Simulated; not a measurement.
# UCO5, r2SCAN +U: a self-consistent calculation at fixed positions

Program: an electronic-structure code (development build), plane waves with its own PAW datasets. The cell matches entry 9004535 of the Crystallography Open Database, at 1.000 times its volume per atom.

## Input

Lengths are in Å, energies in eV and positions fractional. Keys for the starting density, mixing and convergence are left out.

```yaml
crystal:
  lattice:
    - [-2.42, 4.6365, 2.149]
    - [2.42, -4.6365, 2.149]
    - [2.42, 4.6365, -2.149]
  atoms:
    - { symbol: U, position: [0.0, 0.0, 0.0] }
    - { symbol: C, position: [0.3864, 0.8864, 0.5] }
    - { symbol: O, position: [0.8071, 0.9951, 0.812] }
    - { symbol: O, position: [0.1831, 0.9951, 0.188] }
    - { symbol: O, position: [0.5066, 0.7704, 0.2638] }
    - { symbol: O, position: [0.5066, 0.2428, 0.7362] }
    - { symbol: O, position: [0.0795, 0.5795, 0.5] }
kpoints:
  mp_grid: { grid: [5, 6, 4], shift: [0.0, 0.5, 0.5] }
magnetization:
  spin_polarized: false
scf:
  occupations: { method: fermi_dirac }
hamiltonian:
  pseudopotentials: { kind: paw }
  xc: r2scan
  hubbard:
    projectors: all-electron-ortho-atomic
    sites: [{ species: U, l: f, u_eff: 4.1 }]
basis:
  ecutwfc: 500
```

## Result

- Free energy: -17194.9927 eV per cell, -2456.4275 eV per atom (its zero depends on the PAW datasets)
- Energy extrapolated to zero smearing: -17194.9927 eV per cell
- Valence electrons: 48
- k-points at the start of the run: 60
- Spin: not polarised

Electrons near each atom are the smooth valence density's integral over a sphere (radii in Å: U 1.40, C 1.06, O 0.95). The spheres may overlap, only waves up to 11 Å⁻¹ are summed, and the values aren't ionic charges.

| Atom | Electrons |
|---|---|
| U 1 | 12.13 |
| C 2 | 6.09 |
| O 3 | 5.91 |
| O 4 | 5.91 |
| O 5 | 6.05 |
| O 6 | 6.05 |
| O 7 | 5.99 |

Eigenvalues of the Hubbard occupation matrices (for one spin):

- U 1 5f: 0.01 0.01 0.01 0.07 0.24 0.24 0.66

Long-wave Fourier components of the smooth valence density, as the integral over the cell of the density times exp(-iG·r), in electrons:

| h k l | d, Å | Re | Im |
|---|---|---|---|
| 1 -1 1 | 4.636 | 20.0 | 0.00 |
| 0 0 1 | 4.291 | 3.42 | 0.00 |
| 1 -1 0 | 4.291 | 3.42 | 0.00 |
| 0 1 -1 | 3.900 | 3.88 | -3.55 |
| 1 0 0 | 3.900 | 3.88 | -3.55 |
| 0 1 0 | 3.214 | 13.5 | 3.83 |
| 1 0 -1 | 3.214 | 13.5 | 3.83 |
| 0 1 -2 | 2.641 | -3.14 | 2.84 |
| 1 0 1 | 2.641 | -3.14 | 2.84 |
| 1 -2 1 | 2.641 | -3.14 | -2.84 |
| 2 -1 0 | 2.641 | -3.14 | 2.84 |
| 1 -1 2 | 2.605 | -9.87 | 0.00 |
| 2 -2 1 | 2.605 | -9.87 | 0.00 |
| 1 -2 2 | 2.509 | -9.12 | 2.87 |

This state isn't known to be the ground state.
